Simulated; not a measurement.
# O16S4Hg4N, r2SCAN: a self-consistent calculation at fixed positions

Program: an electronic-structure code (development build), plane waves with its own PAW datasets. The cell is a crystal's, with a point defect. It was generated, and needn't be a real material.

## Input

Lengths are in Å, energies in eV and positions fractional. Keys for the starting density, mixing and convergence are left out.

```yaml
crystal:
  lattice:
    - [4.842925, -0.002909, -6.664728]
    - [0.000415, 4.884281, 0.002431]
    - [4.846361, 0.003733, 6.667226]
  atoms:
    - { symbol: O, position: [0.355641, 0.070506, 0.362169] }
    - { symbol: O, position: [0.854677, 0.041153, 0.857115] }
    - { symbol: O, position: [0.398869, 0.563617, 0.902472] }
    - { symbol: O, position: [0.908345, 0.550691, 0.396878] }
    - { symbol: S, position: [0.353635, 0.752888, 0.352597] }
    - { symbol: S, position: [0.856233, 0.748877, 0.842831] }
    - { symbol: S, position: [0.417641, 0.223655, 0.915057] }
    - { symbol: S, position: [0.907289, 0.248875, 0.41198] }
    - { symbol: O, position: [0.311024, 0.582722, 0.490595] }
    - { symbol: O, position: [0.814841, 0.619044, 0.982111] }
    - { symbol: O, position: [0.477912, 0.619441, 0.295029] }
    - { symbol: O, position: [0.989788, 0.605658, 0.804345] }
    - { symbol: O, position: [0.266314, 0.128267, 0.942587] }
    - { symbol: O, position: [0.757202, 0.108804, 0.447586] }
    - { symbol: O, position: [0.444584, 0.119022, 0.746068] }
    - { symbol: O, position: [0.939957, 0.1172, 0.251665] }
    - { symbol: Hg, position: [0.068776, 0.243921, 0.068747] }
    - { symbol: Hg, position: [0.609498, 0.251023, 0.600439] }
    - { symbol: Hg, position: [0.154119, 0.73992, 0.669103] }
    - { symbol: Hg, position: [0.653852, 0.764973, 0.152613] }
    - { symbol: O, position: [0.183343, 0.703631, 0.209119] }
    - { symbol: O, position: [0.677727, 0.692029, 0.692904] }
    - { symbol: O, position: [0.056188, 0.175883, 0.562464] }
    - { symbol: O, position: [0.564314, 0.181552, 0.058159] }
    - { symbol: "N", position: [0.981113, 0.25039, 0.751933] }
kpoints:
  mp_grid: { grid: [3, 4, 3], shift: [0.5, 0.5, 0.5] }
magnetization:
  spin_polarized: false
scf:
  occupations: { method: cold, width: 0.1235 }
  lower_state_search: "off"
hamiltonian:
  pseudopotentials: { kind: paw }
  xc: r2scan
basis:
  ecutwfc: 500
```

## Result

- Free energy: -68388.5393 eV per cell, -2735.5416 eV per atom (its zero depends on the PAW datasets)
- Energy extrapolated to zero smearing: -68388.5320 eV per cell
- Valence electrons: 205
- k-points at the start of the run: 18
- Spin: not polarised

Electrons near each atom are the smooth valence density's integral over a sphere (radii in Å: O 0.95, S 1.32, Hg 1.40, N 1.02). The spheres may overlap, only waves up to 11 Å⁻¹ are summed, and the values aren't ionic charges.

| Atom | Electrons |
|---|---|
| O 1 | 5.79 |
| O 2 | 6.02 |
| O 3 | 5.70 |
| O 4 | 5.90 |
| S 5 | 9.54 |
| S 6 | 10.28 |
| S 7 | 9.68 |
| S 8 | 9.45 |
| O 9 | 5.84 |
| O 10 | 6.00 |
| O 11 | 6.04 |
| O 12 | 6.08 |
| O 13 | 6.06 |
| O 14 | 5.91 |
| O 15 | 5.84 |
| O 16 | 5.83 |
| Hg 17 | 18.40 |
| Hg 18 | 18.45 |
| Hg 19 | 18.39 |
| Hg 20 | 18.33 |
| O 21 | 5.85 |
| O 22 | 5.77 |
| O 23 | 5.91 |
| O 24 | 6.04 |
| N 25 | 4.41 |

Long-wave Fourier components of the smooth valence density, as its integral over the cell times exp(-iG·r), in electrons:

| h k l | d, Å | Re | Im |
|---|---|---|---|
| 0 0 1 | 7.840 | 2.76 | 9.08 |
| 1 0 0 | 7.836 | 6.64 | 4.17 |
| 1 0 -1 | 6.666 | 1.91 | -5.39 |
| 0 1 0 | 4.884 | 1.83 | -4.73 |
| 1 0 1 | 4.845 | 11.6 | 6.77 |
| 0 1 1 | 4.147 | 7.84 | -1.45 |
| 1 -1 0 | 4.146 | -4.49 | 8.16 |
| 0 1 -1 | 4.144 | -3.13 | 2.90 |
| 1 1 0 | 4.144 | 1.91 | -2.21 |
| 1 0 -2 | 4.040 | -7.17 | -1.62 |
| 2 0 -1 | 4.039 | 2.37 | -0.75 |
| 1 -1 -1 | 3.942 | 1.86 | 24.2 |
| 1 1 -1 | 3.938 | -5.17 | -24.8 |
| 0 0 2 | 3.920 | -2.03 | -19.4 |

This state isn't known to be the ground state.
